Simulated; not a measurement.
# F6TiBiRbK, a composed functional: a self-consistent calculation at fixed positions

Program: an electronic-structure code (development build), plane waves with its own PAW datasets. The cell is a crystal's, with a point defect. It was generated, and needn't be a real material.

## Input

Lengths are in Å, energies in eV and positions fractional. Keys for the starting density, mixing and convergence are left out.

```yaml
crystal:
  lattice:
    - [-0.069318, 4.464417, 4.350639]
    - [4.436279, -0.015365, 4.296686]
    - [4.437739, 4.411924, -0.016824]
  atoms:
    - { symbol: F, position: [0.761594, 0.205564, 0.24969] }
    - { symbol: F, position: [0.212869, 0.781324, 0.228612] }
    - { symbol: F, position: [0.221764, 0.77411, 0.819035] }
    - { symbol: F, position: [0.808293, 0.190823, 0.792995] }
    - { symbol: F, position: [0.20704, 0.198559, 0.802408] }
    - { symbol: F, position: [0.782428, 0.820891, 0.195859] }
    - { symbol: Ti, position: [0.016221, 0.990686, 0.011886] }
    - { symbol: Bi, position: [0.246606, 0.274164, 0.233373] }
    - { symbol: Rb, position: [0.698626, 0.761869, 0.766286] }
    - { symbol: K, position: [0.49902, 0.511917, 0.478968] }
kpoints:
  mp_grid: { grid: [4, 4, 4], shift: [0.0, 0.5, 0.0] }
magnetization:
  spin_polarized: false
scf:
  occupations: { method: fermi_dirac }
  lower_state_search: "off"
hamiltonian:
  pseudopotentials: { kind: paw }
  xc: { exchange: r2scan, correlation: pbesol }
total_charge: -1
basis:
  ecutwfc: 500
```

## Result

- Free energy: -24633.6121 eV per cell, -2463.3612 eV per atom (its zero depends on the PAW datasets)
- Energy extrapolated to zero smearing: -24633.4803 eV per cell
- Valence electrons: 88
- k-points at the start of the run: 32
- Spin: not polarised

Electrons near each atom are the smooth valence density's integral over a sphere (radii in Å: F 0.96, Ti 1.40, Bi 1.40, Rb 1.40, K 1.40). The spheres may overlap, only waves up to 11 Å⁻¹ are summed, and the values aren't ionic charges.

| Atom | Electrons |
|---|---|
| F 1 | 6.77 |
| F 2 | 6.81 |
| F 3 | 6.80 |
| F 4 | 6.78 |
| F 5 | 6.85 |
| F 6 | 6.84 |
| Ti 7 | 13.12 |
| Bi 8 | 12.89 |
| Rb 9 | 7.48 |
| K 10 | 7.94 |

Long-wave Fourier components of the smooth valence density, as its integral over the cell times exp(-iG·r), in electrons:

| h k l | d, Å | Re | Im |
|---|---|---|---|
| 1 0 0 | 5.166 | 9.16 | -6.73 |
| 0 0 1 | 5.086 | 14.0 | -7.74 |
| 0 1 0 | 5.081 | 12.5 | -4.08 |
| 1 1 1 | 5.060 | 14.1 | 3.30 |
| 0 1 1 | 4.471 | 12.6 | 3.12 |
| 1 0 1 | 4.445 | 12.7 | -3.43 |
| 1 1 0 | 4.332 | 13.8 | 1.13 |
| 1 -1 0 | 3.176 | 16.1 | 5.05 |
| 1 0 -1 | 3.136 | 16.3 | -2.77 |
| 1 1 2 | 3.129 | 16.6 | 4.49 |
| 2 1 1 | 3.115 | 16.1 | 1.19 |
| 0 1 -1 | 3.090 | 17.1 | 0.04 |
| 1 2 1 | 3.086 | 17.6 | -0.09 |
| 1 -1 -1 | 2.712 | 3.68 | 2.07 |

This state isn't known to be the ground state.
